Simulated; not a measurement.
# Ru4La2, PBE with spin-orbit coupling: a self-consistent calculation at fixed positions

Program: an electronic-structure code (development build), plane waves with its own PAW datasets. The cell matches entry 1523459 of the Crystallography Open Database, at 1.019 times its volume per atom.

## Input

Lengths are in Å, energies in eV and positions fractional. Keys for the starting density, mixing and convergence are left out.

```yaml
crystal:
  lattice:
    - [0.0, 3.87904, 3.87904]
    - [3.87904, 0.0, 3.87904]
    - [3.87904, 3.87904, 0.0]
  atoms:
    - { symbol: Ru, position: [0.625, 0.625, 0.625] }
    - { symbol: Ru, position: [0.125, 0.625, 0.625] }
    - { symbol: Ru, position: [0.625, 0.625, 0.125] }
    - { symbol: Ru, position: [0.625, 0.125, 0.625] }
    - { symbol: La, position: [0.0, 0.0, 0.0] }
    - { symbol: La, position: [0.25, 0.25, 0.25] }
kpoints:
  mp_grid: { grid: [4, 4, 4], shift: [0.0, 0.0, 0.0] }
magnetization:
  noncollinear: true
  spin_orbit: true
scf:
  occupations: { method: fermi_dirac }
hamiltonian:
  pseudopotentials: { kind: paw_fr }
  xc: pbe
basis:
  ecutwfc: 420
```

## Result

- Free energy: -36032.4712 eV per cell, -6005.4119 eV per atom (its zero depends on the PAW datasets)
- Energy extrapolated to zero smearing: -36032.3133 eV per cell
- Valence electrons: 86
- k-points at the start of the run: 8
- Spin: spinor wavefunctions, with every site's spin moment under 0.01 μB

Electrons near each atom are the smooth valence density's integral over a sphere (radii in Å: Ru 1.40, La 1.40). The spheres may overlap, only waves up to 11 Å⁻¹ are summed, and the values aren't ionic charges.

| Atom | Electrons |
|---|---|
| Ru 1 | 15.13 |
| Ru 2 | 15.13 |
| Ru 3 | 15.13 |
| Ru 4 | 15.13 |
| La 5 | 8.37 |
| La 6 | 8.37 |

Long-wave Fourier components of the smooth valence density, as its integral over the cell times exp(-iG·r), in electrons:

| h k l | d, Å | Re | Im |
|---|---|---|---|
| 0 0 1 | 4.479 | -11.1 | 11.1 |
| 0 1 0 | 4.479 | -11.1 | 11.1 |
| 1 0 0 | 4.479 | -11.1 | 11.1 |
| 1 1 1 | 4.479 | -11.1 | -11.1 |
| 0 1 -1 | 2.743 | 6.62 | 0.00 |
| 1 0 -1 | 2.743 | 6.62 | 0.00 |
| 1 1 2 | 2.743 | 6.62 | 0.00 |
| 1 -1 0 | 2.743 | 6.62 | 0.00 |
| 1 2 1 | 2.743 | 6.62 | 0.00 |
| 2 1 1 | 2.743 | 6.62 | 0.00 |
| 0 1 2 | 2.339 | 12.7 | 12.7 |
| 0 2 1 | 2.339 | 12.7 | 12.7 |
| 1 0 2 | 2.339 | 12.7 | 12.7 |
| 1 1 -1 | 2.339 | 12.7 | -12.7 |

This state isn't known to be the ground state.
